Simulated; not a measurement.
# Ba2O6NaOs, a composed functional: a self-consistent calculation at fixed positions

Program: an electronic-structure code (development build), plane waves with its own PAW datasets. The cell is disordered. It was generated, and needn't be a real material.

## Input

Lengths are in Å, energies in eV and positions fractional. Keys for the starting density, mixing and convergence are left out.

```yaml
crystal:
  lattice:
    - [5.366808, -0.801707, -0.058086]
    - [0.648444, 5.665029, 0.335865]
    - [0.298113, -0.661933, 4.606975]
  atoms:
    - { symbol: Ba, position: [0.473601, 0.181009, 0.996378] }
    - { symbol: Ba, position: [0.98928, 0.492194, 0.74505] }
    - { symbol: O, position: [0.55091, 0.992327, 0.460446] }
    - { symbol: O, position: [0.826579, 0.757413, 0.157875] }
    - { symbol: O, position: [0.427492, 0.676411, 0.76883] }
    - { symbol: O, position: [0.841589, 0.918441, 0.870762] }
    - { symbol: O, position: [0.684253, 0.73369, 0.477368] }
    - { symbol: O, position: [0.083059, 0.365542, 0.226209] }
    - { symbol: Na, position: [0.332666, 0.692013, 0.246532] }
    - { symbol: Os, position: [0.000846, 0.034434, 0.389427] }
kpoints:
  mp_grid: { grid: [4, 3, 4], shift: [0.0, 0.0, 0.0] }
magnetization:
  spin_polarized: false
scf:
  occupations: { method: tetrahedron }
  lower_state_search: "off"
hamiltonian:
  pseudopotentials: { kind: paw }
  xc:
    exchange: { pbe: { weight: 1.0, kappa: 0.454, mu: 0.1776 } }
    correlation: pbe
basis:
  ecutwfc: 420
```

## Result

- Free energy: -27947.2901 eV per cell, -2794.7290 eV per atom (its zero depends on the PAW datasets)
- Valence electrons: 81
- k-points at the start of the run: 26
- Spin: not polarised

Electrons near each atom are the smooth valence density's integral over a sphere (radii in Å: Ba 1.40, O 0.95, Na 1.40, Os 1.40). The spheres may overlap, only waves up to 11 Å⁻¹ are summed, and the values aren't ionic charges.

| Atom | Electrons |
|---|---|
| Ba 1 | 7.47 |
| Ba 2 | 7.55 |
| O 3 | 5.46 |
| O 4 | 5.57 |
| O 5 | 5.48 |
| O 6 | 5.47 |
| O 7 | 5.45 |
| O 8 | 5.64 |
| Na 9 | 8.69 |
| Os 10 | 14.58 |

Long-wave Fourier components of the smooth valence density, as the integral over the cell of the density times exp(-iG·r), in electrons:

| h k l | d, Å | Re | Im |
|---|---|---|---|
| 0 1 0 | 5.693 | 9.95 | 12.6 |
| 1 0 0 | 5.410 | 7.26 | 3.06 |
| 0 0 1 | 4.639 | -5.64 | -11.7 |
| 1 -1 0 | 3.981 | 7.56 | 16.7 |
| 1 1 0 | 3.865 | -3.47 | 1.59 |
| 0 1 -1 | 3.732 | -8.32 | 3.06 |
| 1 0 1 | 3.652 | -8.91 | -8.05 |
| 0 1 1 | 3.474 | -7.27 | -8.21 |
| 1 0 -1 | 3.404 | 2.21 | 3.92 |
| 1 -1 1 | 3.188 | 0.76 | -10.7 |
| 1 1 1 | 2.971 | -4.96 | 6.01 |
| 1 1 -1 | 2.968 | -0.70 | 11.8 |
| 1 -1 -1 | 2.877 | -6.52 | -1.92 |
| 0 2 0 | 2.847 | -0.69 | -5.75 |

This state isn't known to be the ground state.
